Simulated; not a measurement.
# V2PtHfF6MgMn, PBE +U: a self-consistent calculation at fixed positions

Program: an electronic-structure code (development build), plane waves with its own PAW datasets. The cell is a stack of two films. It was generated, and needn't be a real material.

## Input

Lengths are in Å, energies in eV and positions fractional. Keys for the starting density, mixing and convergence are left out.

```yaml
crystal:
  lattice:
    - [4.668249, 0.012977, -0.1103]
    - [0.013465, 4.820834, 0.053325]
    - [-0.166132, 0.077397, 7.02302]
  atoms:
    - { symbol: V, position: [0.991624, 0.063663, 0.274524], spin: 2.0 }
    - { symbol: V, position: [0.495596, 0.537956, 0.278206], spin: -2.0 }
    - { symbol: Pt, position: [0.489547, 0.052793, 0.096406], spin: 0.0 }
    - { symbol: Hf, position: [0.98268, 0.53018, 0.102845], spin: 0.0 }
    - { symbol: F, position: [0.677876, 0.709833, 0.870403], spin: 0.0 }
    - { symbol: F, position: [0.128198, 0.551659, 0.675531], spin: 0.0 }
    - { symbol: F, position: [0.641754, 0.425548, 0.501532], spin: 0.0 }
    - { symbol: F, position: [0.453242, 0.175234, 0.905831], spin: 0.0 }
    - { symbol: F, position: [0.507518, 0.895631, 0.506637], spin: 0.0 }
    - { symbol: F, position: [0.969223, 0.009806, 0.67958], spin: 0.0 }
    - { symbol: Mg, position: [0.314, 0.210683, 0.583429], spin: 0.0 }
    - { symbol: Mn, position: [0.792369, 0.731763, 0.58057], spin: 4.5 }
kpoints:
  mp_grid: { grid: [4, 4, 3], shift: [0.0, 0.5, 0.0] }
magnetization:
  spin_polarized: true
scf:
  occupations: { method: fermi_dirac }
hamiltonian:
  pseudopotentials: { kind: paw }
  xc: pbe
  hubbard:
    projectors: all-electron-ortho-atomic
    sites:
      - { species: Mn, l: d, u_eff: 6.89 }
      - { species: V, l: d, u_eff: 1.56 }
basis:
  ecutwfc: 420
```

## Result

- Free energy: -44725.2505 eV per cell, -3727.1042 eV per atom (its zero depends on the PAW datasets)
- Energy extrapolated to zero smearing: -44725.1458 eV per cell
- Valence electrons: 137
- k-points at the start of the run: 24
- Spin: collinear
- Total spin moment of the cell: about 4.9 μB

Electrons near each atom are the smooth valence density's integral over a sphere (radii in Å: V 1.40, Pt 1.40, Hf 1.40, F 0.96, Mg 1.40, Mn 1.40). The spheres may overlap, only waves up to 11 Å⁻¹ are summed, and the values aren't ionic charges. The spin moments are the program's own, from other spheres that don't overlap.

| Atom | Electrons | Spin moment, μB |
|---|---|---|
| V 1 | 12.20 | 2.27 |
| V 2 | 12.85 | -1.47 |
| Pt 3 | 19.06 | -0.01 |
| Hf 4 | 24.04 | -0.04 |
| F 5 | 6.71 | 0.01 |
| F 6 | 6.78 | 0.02 |
| F 7 | 6.98 | 0.01 |
| F 8 | 7.53 | -0.01 |
| F 9 | 6.99 | 0.05 |
| F 10 | 6.85 | 0.06 |
| Mg 11 | 9.80 | 0.01 |
| Mn 12 | 17.14 | 3.30 |

Long-wave Fourier components of the smooth valence density, as its integral over the cell times exp(-iG·r), in electrons:

| h k l | d, Å | Re | Im |
|---|---|---|---|
| 0 0 1 | 7.016 | -0.57 | -14.8 |
| 0 1 0 | 4.820 | -6.61 | 5.43 |
| 1 0 0 | 4.664 | -1.12 | 11.7 |
| 0 1 1 | 4.015 | -10.4 | 0.50 |
| 1 0 -1 | 3.972 | 5.07 | -2.85 |
| 0 1 -1 | 3.932 | 2.67 | -12.5 |
| 1 0 1 | 3.802 | 3.00 | -4.56 |
| 0 0 2 | 3.508 | 7.40 | -38.8 |
| 1 1 0 | 3.362 | -35.4 | 3.16 |
| 1 -1 0 | 3.341 | 6.24 | -14.3 |
| 1 -1 -1 | 3.076 | -34.5 | -16.6 |
| 1 1 -1 | 3.054 | -9.73 | 15.6 |
| 1 1 1 | 3.010 | -25.3 | -4.76 |
| 1 -1 1 | 2.960 | -28.3 | 6.53 |

This state isn't known to be the ground state.
